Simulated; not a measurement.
# Ge2Ti2Nd2, PBE: a self-consistent calculation at fixed positions

Program: an electronic-structure code (development build), plane waves with its own PAW datasets. The cell is a crystal's, with a point defect. It was generated, and needn't be a real material.

## Input

Lengths are in Å, energies in eV and positions fractional. Keys for the starting density, mixing and convergence are left out.

```yaml
crystal:
  lattice:
    - [4.218058, 0.015757, -0.000252]
    - [0.015757, 4.277932, -0.055968]
    - [-0.00048, -0.106707, 8.092005]
  atoms:
    - { symbol: Ge, position: [0.741217, 0.247732, 0.99515] }
    - { symbol: Ti, position: [0.238414, 0.773614, 0.004017], spin: 1.0 }
    - { symbol: Ge, position: [0.275428, 0.244055, 0.188907] }
    - { symbol: Ti, position: [0.720512, 0.761738, 0.782816], spin: 1.0 }
    - { symbol: Nd, position: [0.313261, 0.290967, 0.662349], spin: 3.0 }
    - { symbol: Nd, position: [0.797109, 0.759138, 0.337482], spin: 3.0 }
kpoints:
  mp_grid: { grid: [4, 4, 3], shift: [0.5, 0.0, 0.5] }
magnetization:
  spin_polarized: true
scf:
  occupations: { method: cold, width: 0.0401 }
hamiltonian:
  pseudopotentials: { kind: paw }
  xc: pbe
basis:
  ecutwfc: 420
```

## Result

- Free energy: -28252.1499 eV per cell, -4708.6916 eV per atom (its zero depends on the PAW datasets)
- Energy extrapolated to zero smearing: -28252.1499 eV per cell
- Valence electrons: 80
- k-points at the start of the run: 24
- Spin: collinear
- Total spin moment of the cell: about 8.8 μB

Electrons near each atom are the smooth valence density's integral over a sphere (radii in Å: Ge 1.40, Ti 1.40, Nd 1.40). The spheres may overlap, only waves up to 11 Å⁻¹ are summed, and the values aren't ionic charges. The spin moments are the program's own, from other spheres that don't overlap.

| Atom | Electrons | Spin moment, μB |
|---|---|---|
| Ge 1 | 13.03 | -0.01 |
| Ti 2 | 10.88 | 0.16 |
| Ge 3 | 13.15 | -0.01 |
| Ti 4 | 10.90 | 0.51 |
| Nd 5 | 11.61 | 3.37 |
| Nd 6 | 11.52 | 3.53 |

Long-wave Fourier components of the smooth valence density, as the integral over the cell of the density times exp(-iG·r), in electrons:

| h k l | d, Å | Re | Im |
|---|---|---|---|
| 0 0 1 | 8.090 | 18.5 | -1.20 |
| 0 1 0 | 4.277 | 0.82 | -4.30 |
| 1 0 0 | 4.218 | -4.38 | 0.23 |
| 0 0 2 | 4.045 | -4.40 | -3.96 |
| 0 1 -1 | 3.823 | 6.48 | -2.78 |
| 0 1 1 | 3.740 | -1.35 | -6.80 |
| 1 0 1 | 3.740 | -5.90 | -4.98 |
| 1 0 -1 | 3.740 | 4.81 | 4.70 |
| 1 1 0 | 3.014 | -11.3 | 6.76 |
| 1 -1 0 | 2.992 | 12.6 | -4.52 |
| 0 1 -2 | 2.978 | 21.1 | -3.99 |
| 1 0 2 | 2.920 | -18.4 | 7.09 |
| 1 0 -2 | 2.919 | 23.5 | -1.41 |
| 0 1 2 | 2.901 | -18.5 | -0.56 |

This state isn't known to be the ground state. An open f shell has many self-consistent states, and a run often ends in a higher one.
